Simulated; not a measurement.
# NaO2Rh, revPBE0: a self-consistent calculation at fixed positions

Program: an electronic-structure code (development build), plane waves with its own PAW datasets. The cell is strained, with displaced atoms. It was generated, and needn't be a real material.

## Input

Lengths are in Å, energies in eV and positions fractional. Keys for the starting density, mixing and convergence are left out.

```yaml
crystal:
  lattice:
    - [3.042178, 0.048609, -0.004983]
    - [-1.478992, 2.748927, -0.063878]
    - [-0.036393, -1.976893, 5.246001]
  atoms:
    - { symbol: Na, position: [0.008672, 0.016795, 0.993063], spin: 0.0 }
    - { symbol: O, position: [0.218313, 0.425652, 0.709004], spin: 0.0 }
    - { symbol: O, position: [0.748661, 0.523352, 0.290745], spin: 0.0 }
    - { symbol: Rh, position: [0.521724, 0.02606, 0.516337], spin: 1.0 }
kpoints:
  mp_grid: { grid: [4, 4, 2], shift: [0, 0, 0] }
magnetization:
  spin_polarized: true
scf:
  occupations: { method: cold, width: 0.0581 }
hamiltonian:
  pseudopotentials: { kind: paw }
  xc: revpbe0
basis:
  ecutwfc: 420
```

## Result

The hybrid ran on the mesh above. Its free energy and density were then corrected to a 7×7×4 mesh, by adding the change that a revPBE run showed between the two meshes.

- Free energy: -9032.2653 eV per cell, -2258.0663 eV per atom (its zero depends on the PAW datasets)
- Valence electrons: 38
- k-points at the start of the run: 20
- Spin: collinear, with every site's spin moment under 0.01 μB

Electrons near each atom are the smooth valence density's integral over a sphere (radii in Å: Na 1.40, O 0.95, Rh 1.40). The spheres may overlap, only waves up to 11 Å⁻¹ are summed, and the values aren't ionic charges.

| Atom | Electrons |
|---|---|
| Na 1 | 8.53 |
| O 2 | 5.77 |
| O 3 | 5.67 |
| Rh 4 | 16.54 |

Long-wave Fourier components of the smooth valence density, as the integral over the cell of the density times exp(-iG·r), in electrons:

| h k l | d, Å | Re | Im |
|---|---|---|---|
| 0 0 1 | 5.197 | -9.06 | 1.77 |
| 0 1 -1 | 2.750 | -3.87 | -0.44 |
| 1 0 0 | 2.650 | -2.34 | 1.00 |
| 0 0 2 | 2.599 | 8.22 | -1.36 |
| 1 -1 0 | 2.586 | -1.36 | -0.01 |
| 1 0 -1 | 2.573 | 7.56 | -1.75 |
| 0 1 0 | 2.571 | 7.71 | -3.40 |
| 1 -1 1 | 2.510 | 7.30 | 0.34 |
| 0 1 -2 | 2.311 | 20.9 | 0.34 |
| 1 0 1 | 2.194 | 19.4 | -1.21 |
| 1 -1 -1 | 2.160 | 19.0 | 0.67 |
| 1 0 -2 | 2.068 | 0.83 | -0.99 |
| 1 -1 2 | 2.033 | 0.33 | 1.86 |
| 0 1 1 | 2.023 | 1.97 | 1.97 |

This state isn't known to be the ground state.
